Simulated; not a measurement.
# Sm4P4GaNi2Hf, r2SCAN: a self-consistent calculation at fixed positions

Program: an electronic-structure code (development build), plane waves with its own PAW datasets. The cell is a stack of two films. It was generated, and needn't be a real material.

## Input

Lengths are in Å, energies in eV and positions fractional. Keys for the starting density, mixing and convergence are left out.

```yaml
crystal:
  lattice:
    - [4.098128, 0.056479, 0.184271]
    - [2.097976, 3.593783, -0.047549]
    - [0.73124, -0.640059, 15.85954]
  atoms:
    - { symbol: Sm, position: [0.085198, 0.543105, 0.052921] }
    - { symbol: Sm, position: [0.405415, 0.858008, 0.236042] }
    - { symbol: Sm, position: [0.721293, 0.23484, 0.439335] }
    - { symbol: Sm, position: [0.089702, 0.53834, 0.6193] }
    - { symbol: P, position: [0.73203, 0.236314, 0.151562] }
    - { symbol: P, position: [0.076581, 0.572829, 0.333243] }
    - { symbol: P, position: [0.420232, 0.887112, 0.532062] }
    - { symbol: P, position: [0.76217, 0.200543, 0.725248] }
    - { symbol: Ga, position: [0.151406, 0.010621, 0.9671] }
    - { symbol: Ni, position: [0.119157, 0.010222, 0.8057] }
    - { symbol: Ni, position: [0.794962, 0.693654, 0.913105] }
    - { symbol: Hf, position: [0.432003, 0.387292, 0.861358] }
kpoints:
  mp_grid: { grid: [5, 5, 2], shift: [0.5, 0.5, 0.0] }
magnetization:
  spin_polarized: false
scf:
  occupations: { method: fermi_dirac }
  lower_state_search: standard
hamiltonian:
  pseudopotentials: { kind: paw }
  xc: r2scan
basis:
  ecutwfc: 500
```

## Result

- Free energy: -67271.3351 eV per cell, -5605.9446 eV per atom (its zero depends on the PAW datasets)
- Energy extrapolated to zero smearing: -67270.9842 eV per cell
- Valence electrons: 159
- k-points at the start of the run: 26
- Spin: not polarised

Electrons near each atom are the smooth valence density's integral over a sphere (radii in Å: Sm 1.40, P 1.39, Ga 1.40, Ni 1.38, Hf 1.40). The spheres may overlap, only waves up to 11 Å⁻¹ are summed, and the values aren't ionic charges.

| Atom | Electrons |
|---|---|
| Sm 1 | 14.07 |
| Sm 2 | 13.86 |
| Sm 3 | 13.76 |
| Sm 4 | 13.80 |
| P 5 | 4.80 |
| P 6 | 4.64 |
| P 7 | 4.83 |
| P 8 | 5.38 |
| Ga 9 | 12.71 |
| Ni 10 | 18.32 |
| Ni 11 | 18.19 |
| Hf 12 | 24.55 |

Long-wave Fourier components of the smooth valence density, as its integral over the cell times exp(-iG·r), in electrons:

| h k l | d, Å | Re | Im |
|---|---|---|---|
| 0 0 1 | 15.772 | 35.4 | 30.0 |
| 0 0 2 | 7.886 | 6.63 | 36.0 |
| 0 0 3 | 5.257 | -20.3 | 23.8 |
| 0 0 4 | 3.943 | -15.0 | -0.42 |
| 1 1 0 | 3.593 | 6.25 | 5.34 |
| 0 1 0 | 3.556 | -6.74 | 0.48 |
| 1 1 1 | 3.534 | -17.0 | 3.49 |
| 0 1 -1 | 3.531 | -9.87 | 15.3 |
| 1 0 1 | 3.498 | 14.0 | -2.15 |
| 1 0 0 | 3.492 | 10.0 | -15.4 |
| 1 1 -1 | 3.473 | 3.83 | -7.28 |
| 0 1 1 | 3.410 | 5.36 | 5.08 |
| 0 1 -2 | 3.345 | -22.6 | -6.25 |
| 1 0 2 | 3.344 | 5.15 | -1.94 |

This state isn't known to be the ground state.
